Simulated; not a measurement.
# Fe4Al4, a composed functional: a self-consistent calculation at fixed positions

Program: an electronic-structure code (development build), plane waves with its own PAW datasets. The cell is a crystal's, with a point defect. It was generated, and needn't be a real material.

## Input

Lengths are in Å, energies in eV and positions fractional. Keys for the starting density, mixing and convergence are left out.

```yaml
crystal:
  lattice:
    - [5.655596, 2.841262, 0.01168]
    - [0.00616, 5.670202, -0.000356]
    - [0.005929, -0.000178, 2.827504]
  atoms:
    - { symbol: Fe, position: [0.245851, 0.11716, 0.532503] }
    - { symbol: Fe, position: [0.273884, 0.592381, 0.448864] }
    - { symbol: Al, position: [0.72208, 0.367828, 0.474449] }
    - { symbol: Fe, position: [0.752895, 0.890779, 0.475071] }
    - { symbol: Al, position: [0.994798, 0.020234, 0.016093] }
    - { symbol: Al, position: [0.986494, 0.542946, 0.017014] }
    - { symbol: Al, position: [0.508284, 0.235193, 0.068235] }
    - { symbol: Fe, position: [0.540653, 0.756849, 0.979685] }
kpoints:
  mp_grid: { grid: [3, 4, 6], shift: [0.0, 0.0, 0.0] }
magnetization:
  spin_polarized: false
scf:
  occupations: { method: tetrahedron }
  lower_state_search: "off"
hamiltonian:
  pseudopotentials: { kind: paw }
  xc: { exchange: r2scan, correlation: pbe }
basis:
  ecutwfc: 500
```

## Result

- Free energy: -20099.0898 eV per cell, -2512.3862 eV per atom (its zero depends on the PAW datasets)
- Valence electrons: 76
- k-points at the start of the run: 38
- Spin: not polarised

Electrons near each atom are the smooth valence density's integral over a sphere (radii in Å: Fe 1.40, Al 1.40). The spheres may overlap, only waves up to 11 Å⁻¹ are summed, and the values aren't ionic charges.

| Atom | Electrons |
|---|---|
| Fe 1 | 16.08 |
| Fe 2 | 16.13 |
| Al 3 | 3.02 |
| Fe 4 | 16.58 |
| Al 5 | 2.87 |
| Al 6 | 2.83 |
| Al 7 | 3.27 |
| Fe 8 | 16.20 |

Long-wave Fourier components of the smooth valence density, as its integral over the cell times exp(-iG·r), in electrons:

| h k l | d, Å | Re | Im |
|---|---|---|---|
| 1 0 0 | 5.652 | -13.9 | -8.43 |
| 1 1 0 | 5.073 | -11.2 | -1.54 |
| 0 1 0 | 5.064 | 9.19 | 18.5 |
| 2 1 0 | 3.142 | -4.64 | 1.14 |
| 1 -1 0 | 3.135 | 13.0 | 21.4 |
| 1 2 0 | 2.835 | -21.4 | -5.99 |
| 0 0 1 | 2.828 | -20.6 | -2.04 |
| 2 0 0 | 2.826 | -22.3 | -2.47 |
| 2 2 0 | 2.536 | -13.4 | 15.9 |
| 1 0 1 | 2.533 | -8.41 | 11.3 |
| 0 2 0 | 2.532 | -2.90 | -8.74 |
| 1 0 -1 | 2.525 | -8.82 | 12.6 |
| 1 1 1 | 2.472 | 9.67 | -19.8 |
| 0 1 -1 | 2.471 | -9.24 | 2.10 |

This state isn't known to be the ground state.
